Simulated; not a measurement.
# NaDyPb2F6, PBE +U: a self-consistent calculation at fixed positions

Program: an electronic-structure code (development build), plane waves with its own PAW datasets. The cell is a known structure type with other elements put in, then strained and with its atoms displaced. It was generated, and needn't be a real material.

## Input

Lengths are in Å, energies in eV and positions fractional. Keys for the starting density, mixing and convergence are left out.

```yaml
crystal:
  lattice:
    - [-0.196556, 4.393127, 4.540159]
    - [4.463646, 0.019978, 4.323625]
    - [4.578189, 4.291137, -0.094565]
  atoms:
    - { symbol: Na, position: [0.475086, 0.530735, 0.478056] }
    - { symbol: Dy, position: [0.974976, 0.980805, 0.02821], spin: 5.0 }
    - { symbol: Pb, position: [0.279676, 0.220943, 0.226232] }
    - { symbol: Pb, position: [0.755979, 0.802163, 0.734114] }
    - { symbol: F, position: [0.781127, 0.21149, 0.237433] }
    - { symbol: F, position: [0.244134, 0.75312, 0.216691] }
    - { symbol: F, position: [0.206859, 0.764902, 0.733019] }
    - { symbol: F, position: [0.732242, 0.217184, 0.819772] }
    - { symbol: F, position: [0.224907, 0.231935, 0.744497] }
    - { symbol: F, position: [0.746057, 0.795586, 0.22969] }
kpoints:
  mp_grid: { grid: [4, 4, 4], shift: [0.0, 0.5, 0.0] }
magnetization:
  spin_polarized: true
scf:
  occupations: { method: fermi_dirac }
hamiltonian:
  pseudopotentials: { kind: paw }
  xc: pbe
  hubbard:
    projectors: atomic
    sites: [{ species: Dy, l: f, u_eff: 2.56 }]
    double_counting: amf
basis:
  ecutwfc: 420
```

## Result

- Free energy: -40762.7717 eV per cell, -4076.2772 eV per atom (its zero depends on the PAW datasets)
- Energy extrapolated to zero smearing: -40762.7051 eV per cell
- Valence electrons: 99
- k-points at the start of the run: 32
- Spin: collinear
- Total spin moment of the cell: about 5.0 μB

Electrons near each atom are the smooth valence density's integral over a sphere (radii in Å: Na 1.40, Dy 1.40, Pb 1.40, F 0.96). The spheres may overlap, only waves up to 11 Å⁻¹ are summed, and the values aren't ionic charges. The spin moments are the program's own, from other spheres that don't overlap.

| Atom | Electrons | Spin moment, μB |
|---|---|---|
| Na 1 | 8.37 | 0.00 |
| Dy 2 | 18.70 | 4.71 |
| Pb 3 | 11.74 | 0.00 |
| Pb 4 | 11.75 | 0.00 |
| F 5 | 6.72 | 0.00 |
| F 6 | 6.75 | 0.01 |
| F 7 | 6.66 | 0.00 |
| F 8 | 6.76 | 0.01 |
| F 9 | 6.67 | 0.01 |
| F 10 | 6.81 | 0.01 |

Eigenvalues of the Hubbard occupation matrices (spin up; spin down):

- Dy 2 4f: 1.00 1.00 1.00 1.00 1.00 1.00 1.00; 0.02 0.02 0.03 0.05 0.07 1.00 1.00

Long-wave Fourier components of the smooth valence density, as its integral over the cell times exp(-iG·r), in electrons:

| h k l | d, Å | Re | Im |
|---|---|---|---|
| 1 0 0 | 5.357 | 10.4 | 1.60 |
| 0 0 1 | 5.194 | 13.5 | -4.31 |
| 1 1 1 | 5.065 | 8.21 | 1.20 |
| 0 1 0 | 5.030 | 20.1 | 3.13 |
| 0 1 1 | 4.611 | 16.5 | -4.77 |
| 1 1 0 | 4.470 | 15.9 | 11.1 |
| 1 0 1 | 4.330 | 15.4 | 5.89 |
| 1 0 -1 | 3.324 | 23.3 | 3.30 |
| 1 -1 0 | 3.183 | 23.7 | 4.84 |
| 2 1 1 | 3.153 | 23.0 | 1.68 |
| 1 1 2 | 3.130 | 24.8 | 0.77 |
| 1 2 1 | 3.106 | 23.1 | -1.07 |
| 0 1 -1 | 3.070 | 23.5 | -1.81 |
| 1 -1 -1 | 2.831 | 2.74 | 0.54 |

This state isn't known to be the ground state. An open f shell has many self-consistent states, and a run often ends in a higher one.
